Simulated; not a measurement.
# CuO6TeBa2, PBE: a self-consistent calculation at fixed positions

Program: an electronic-structure code (development build), plane waves with its own PAW datasets. The cell is a slab in vacuum. It was generated, and needn't be a real material.

## Input

Lengths are in Å, energies in eV and positions fractional. Keys for the starting density, mixing and convergence are left out.

```yaml
crystal:
  lattice:
    - [5.708865, 0.0, 0.0]
    - [2.702453, -5.300743, 0.0]
    - [0.0, 0.0, 15.450567]
  atoms:
    - { symbol: Cu, position: [0.750735, 0.649125, 0.258073], spin: 0.06 }
    - { symbol: O, position: [0.217604, 0.194547, 0.036602] }
    - { symbol: O, position: [0.058392, 0.506812, 0.192138] }
    - { symbol: O, position: [0.543973, 0.502989, 0.183721] }
    - { symbol: O, position: [0.689916, 0.184419, 0.034914] }
    - { symbol: Te, position: [0.389161, 0.372445, 0.116769] }
    - { symbol: O, position: [0.260486, 0.629589, 0.048247] }
    - { symbol: O, position: [0.535326, 0.048919, 0.18251] }
    - { symbol: Ba, position: [0.713679, 0.715324, 0.04383] }
    - { symbol: Ba, position: [0.054474, 0.008399, 0.189154] }
kpoints:
  mp_grid: { grid: [4, 4, 1], shift: [0.0, 0.5, 0.0] }
magnetization:
  spin_polarized: true
scf:
  occupations: { method: gaussian, width: 0.0358 }
  lower_state_search: "off"
hamiltonian:
  pseudopotentials: { kind: paw }
  xc: pbe
basis:
  ecutwfc: 420
```

## Result

- Free energy: -28906.3008 eV per cell, -2890.6301 eV per atom (its zero depends on the PAW datasets)
- Valence electrons: 91
- Spin: collinear
- Total spin moment of the cell: about 1.0 μB

Electrons near each atom are the smooth valence density's integral over a sphere (radii in Å: Cu 1.40, O 0.95, Te 1.40, Ba 1.40). The spheres may overlap, only waves up to 11 Å⁻¹ are summed, and the values aren't ionic charges. The spin moments are the program's own, from other spheres that don't overlap.

| Atom | Electrons | Spin moment, μB |
|---|---|---|
| Cu 1 | 18.45 | 0.11 |
| O 2 | 5.45 | 0.45 |
| O 3 | 5.68 | 0.04 |
| O 4 | 5.85 | 0.02 |
| O 5 | 5.55 | 0.30 |
| Te 6 | 15.69 | 0.00 |
| O 7 | 5.84 | 0.00 |
| O 8 | 5.64 | 0.01 |
| Ba 9 | 7.35 | 0.00 |
| Ba 10 | 7.33 | 0.00 |

Long-wave Fourier components of the smooth valence density, as its integral over the cell times exp(-iG·r), in electrons:

| h k l | d, Å | Re | Im |
|---|---|---|---|
| 0 0 1 | 15.451 | 47.7 | -61.4 |
| 0 0 2 | 7.725 | -12.2 | -43.4 |
| 0 1 0 | 5.301 | -19.4 | 2.98 |
| 0 0 3 | 5.150 | -9.85 | -0.73 |
| 1 0 0 | 5.086 | -11.8 | 7.92 |
| 0 1 1 | 5.014 | 0.31 | 7.76 |
| 0 1 -1 | 5.014 | -13.2 | -24.2 |
| 1 1 0 | 4.966 | -13.8 | 5.36 |
| 1 0 1 | 4.831 | 0.31 | -0.35 |
| 1 0 -1 | 4.831 | -20.1 | -13.3 |
| 1 1 1 | 4.728 | -0.30 | 24.2 |
| 1 1 -1 | 4.728 | 0.12 | -0.85 |
| 0 1 2 | 4.371 | -1.33 | -6.19 |
| 0 1 -2 | 4.371 | 18.4 | -21.8 |

This state isn't known to be the ground state.
